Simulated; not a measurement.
# TaAl3, a composed functional: a self-consistent calculation at fixed positions

Program: an electronic-structure code (development build), plane waves with its own PAW datasets. The cell is strained, with displaced atoms. It was generated, and needn't be a real material.

## Input

Lengths are in Å, energies in eV and positions fractional. Keys for the starting density, mixing and convergence are left out.

```yaml
crystal:
  lattice:
    - [0.05843, 3.921243, -0.035894]
    - [3.966578, 0.05843, 0.007496]
    - [2.004171, 2.029738, -4.387525]
  atoms:
    - { symbol: Ta, position: [0.518384, 0.471184, 0.992486] }
    - { symbol: Al, position: [0.977522, 0.969364, 0.002799] }
    - { symbol: Al, position: [0.766098, 0.231201, 0.505466] }
    - { symbol: Al, position: [0.232884, 0.758411, 0.515882] }
kpoints:
  mp_grid: { grid: [5, 5, 4], shift: [0.5, 0.0, 0.5] }
magnetization:
  spin_polarized: false
scf:
  occupations: { method: cold, width: 0.0272 }
  lower_state_search: "off"
hamiltonian:
  pseudopotentials: { kind: paw }
  xc:
    exchange: { pbe: { weight: 1.0, kappa: 0.616, mu: 0.1042 } }
    correlation: pbe
basis:
  ecutwfc: 420
```

## Result

- Free energy: -11318.4971 eV per cell, -2829.6243 eV per atom (its zero depends on the PAW datasets)
- Energy extrapolated to zero smearing: -11318.4971 eV per cell
- Valence electrons: 22
- k-points at the start of the run: 50
- Spin: not polarised

Electrons near each atom are the smooth valence density's integral over a sphere (radii in Å: Ta 1.40, Al 1.40). The spheres may overlap, only waves up to 11 Å⁻¹ are summed, and the values aren't ionic charges.

| Atom | Electrons |
|---|---|
| Ta 1 | 11.20 |
| Al 2 | 2.25 |
| Al 3 | 2.20 |
| Al 4 | 2.21 |

Long-wave Fourier components of the smooth valence density, as its integral over the cell times exp(-iG·r), in electrons:

| h k l | d, Å | Re | Im |
|---|---|---|---|
| 0 0 1 | 4.373 | 7.79 | 0.62 |
| 0 1 0 | 3.617 | -6.76 | -1.26 |
| 0 1 1 | 3.606 | -7.08 | -1.65 |
| 1 0 1 | 3.602 | -7.18 | 0.70 |
| 1 0 0 | 3.552 | -6.70 | 1.08 |
| 1 1 1 | 2.830 | 5.67 | 0.85 |
| 1 -1 0 | 2.747 | 5.26 | -1.72 |
| 1 1 2 | 2.387 | 4.82 | 0.75 |
| 1 1 0 | 2.365 | 4.72 | 0.31 |
| 1 0 2 | 2.360 | -4.47 | 0.11 |
| 0 1 -1 | 2.353 | -4.44 | -0.58 |
| 0 1 2 | 2.344 | -4.23 | -1.21 |
| 1 -1 1 | 2.343 | 4.45 | -1.11 |
| 1 0 -1 | 2.319 | -4.30 | 0.72 |

This state isn't known to be the ground state.
